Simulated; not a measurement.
# Tl2Cd2Br2S4, PBE with spin-orbit coupling: a self-consistent calculation at fixed positions

Program: an electronic-structure code (development build), plane waves with its own PAW datasets. The cell is a known structure type with other elements put in, then strained and with its atoms displaced. It was generated, and needn't be a real material.

## Input

Lengths are in Å, energies in eV and positions fractional. Keys for the starting density, mixing and convergence are left out.

```yaml
crystal:
  lattice:
    - [-0.004619, 4.163563, -0.005162]
    - [6.427886, -2.089252, -0.062583]
    - [0.27347, 0.012123, -9.655349]
  atoms:
    - { symbol: Tl, position: [0.223768, 0.54009, 0.304781] }
    - { symbol: Tl, position: [0.734514, 0.417553, 0.697035] }
    - { symbol: Cd, position: [0.966698, 0.988806, 0.479927] }
    - { symbol: Cd, position: [0.948191, 0.966918, 0.006771] }
    - { symbol: Br, position: [0.658567, 0.257796, 0.077831] }
    - { symbol: Br, position: [0.356524, 0.721011, 0.917013] }
    - { symbol: S, position: [0.885798, 0.832731, 0.252762] }
    - { symbol: S, position: [0.047677, 0.158065, 0.743528] }
    - { symbol: S, position: [0.331259, 0.708988, 0.543976] }
    - { symbol: S, position: [0.662573, 0.285855, 0.464401] }
kpoints:
  mp_grid: { grid: [5, 3, 2], shift: [0.5, 0.5, 0.5] }
magnetization:
  noncollinear: true
  spin_orbit: true
scf:
  occupations: { method: fermi_dirac }
hamiltonian:
  pseudopotentials: { kind: paw_fr }
  xc: pbe
basis:
  ecutwfc: 420
```

## Result

- Free energy: -48651.2095 eV per cell, -4865.1209 eV per atom (its zero depends on the PAW datasets)
- Energy extrapolated to zero smearing: -48651.1537 eV per cell
- Valence electrons: 104
- k-points at the start of the run: 15
- Spin: spinor wavefunctions, with every site's spin moment under 0.01 μB

Electrons near each atom are the smooth valence density's integral over a sphere (radii in Å: Tl 1.40, Cd 1.40, Br 1.40, S 1.32). The spheres may overlap, only waves up to 11 Å⁻¹ are summed, and the values aren't ionic charges.

| Atom | Electrons |
|---|---|
| Tl 1 | 11.13 |
| Tl 2 | 11.22 |
| Cd 3 | 18.64 |
| Cd 4 | 18.64 |
| Br 5 | 6.02 |
| Br 6 | 6.05 |
| S 7 | 5.26 |
| S 8 | 5.17 |
| S 9 | 5.17 |
| S 10 | 5.25 |

Long-wave Fourier components of the smooth valence density, as its integral over the cell times exp(-iG·r), in electrons:

| h k l | d, Å | Re | Im |
|---|---|---|---|
| 0 0 1 | 9.652 | -7.65 | -2.70 |
| 0 1 0 | 6.421 | 16.9 | 2.32 |
| 0 1 1 | 5.444 | 15.2 | 0.97 |
| 0 1 -1 | 5.254 | -1.10 | 5.30 |
| 0 0 2 | 4.826 | 22.0 | 2.48 |
| 1 -1 0 | 3.963 | 18.5 | 5.93 |
| 1 0 0 | 3.958 | 28.2 | 9.79 |
| 0 1 2 | 3.931 | 28.5 | 6.78 |
| 0 1 -2 | 3.789 | 43.6 | 3.82 |
| 1 0 1 | 3.680 | -8.23 | -2.03 |
| 1 -1 -1 | 3.679 | -5.38 | 3.21 |
| 1 -1 1 | 3.654 | 9.36 | -2.93 |
| 1 0 -1 | 3.644 | 5.58 | 6.08 |
| 0 0 3 | 3.217 | 9.98 | -6.79 |

This state isn't known to be the ground state.
